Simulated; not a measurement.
# F6CdPd, PBE: a self-consistent calculation at fixed positions

Program: an electronic-structure code (development build), plane waves with its own PAW datasets. The cell is strained, with displaced atoms. It was generated, and needn't be a real material.

## Input

Lengths are in Å, energies in eV and positions fractional. Keys for the starting density, mixing and convergence are left out.

```yaml
crystal:
  lattice:
    - [5.024094, -0.00337, -0.004943]
    - [-2.514966, 4.350782, 0.001008]
    - [-2.517687, 1.449789, 4.767534]
  atoms:
    - { symbol: F, position: [0.255922, 0.078615, 0.752941] }
    - { symbol: F, position: [0.917971, 0.429022, 0.749622] }
    - { symbol: F, position: [0.584714, 0.729363, 0.760772] }
    - { symbol: F, position: [0.755909, 0.905947, 0.259029] }
    - { symbol: F, position: [0.0908, 0.580591, 0.244436] }
    - { symbol: F, position: [0.407114, 0.240476, 0.245848] }
    - { symbol: Cd, position: [0.505394, 0.49712, 0.491987] }
    - { symbol: Pd, position: [0.01631, 0.992204, 0.012352] }
kpoints:
  mp_grid: { grid: [4, 4, 4], shift: [0.0, 0.5, 0.0] }
magnetization:
  spin_polarized: false
scf:
  occupations: { method: fermi_dirac }
  lower_state_search: "off"
hamiltonian:
  pseudopotentials: { kind: paw }
  xc: pbe
basis:
  ecutwfc: 420
```

## Result

- Free energy: -20072.0886 eV per cell, -2509.0111 eV per atom (its zero depends on the PAW datasets)
- Energy extrapolated to zero smearing: -20072.0832 eV per cell
- Valence electrons: 80
- k-points at the start of the run: 32
- Spin: not polarised

Electrons near each atom are the smooth valence density's integral over a sphere (radii in Å: F 0.96, Cd 1.40, Pd 1.40). The spheres may overlap, only waves up to 11 Å⁻¹ are summed, and the values aren't ionic charges.

| Atom | Electrons |
|---|---|
| F 1 | 6.64 |
| F 2 | 6.64 |
| F 3 | 6.64 |
| F 4 | 6.67 |
| F 5 | 6.67 |
| F 6 | 6.70 |
| Cd 7 | 19.23 |
| Pd 8 | 17.18 |

Long-wave Fourier components of the smooth valence density, as its integral over the cell times exp(-iG·r), in electrons:

| h k l | d, Å | Re | Im |
|---|---|---|---|
| 0 0 1 | 4.766 | -1.48 | -1.90 |
| 1 -1 -1 | 4.166 | -3.19 | 0.63 |
| 0 1 0 | 4.162 | -2.92 | 1.21 |
| 1 0 0 | 4.157 | -2.04 | -1.40 |
| 1 0 -1 | 3.718 | 28.1 | -1.61 |
| 1 -1 0 | 3.716 | 28.7 | -3.75 |
| 0 1 1 | 3.714 | 27.3 | -0.24 |
| 1 -1 -2 | 2.764 | 23.5 | -2.06 |
| 0 1 -1 | 2.762 | 23.0 | 1.90 |
| 1 0 1 | 2.758 | 22.3 | -2.44 |
| 1 -2 -1 | 2.513 | 7.76 | -1.45 |
| 2 -1 -1 | 2.512 | 6.41 | -2.56 |
| 1 1 0 | 2.510 | 6.64 | -1.05 |
| 1 0 -2 | 2.391 | -1.10 | 3.10 |

This state isn't known to be the ground state.
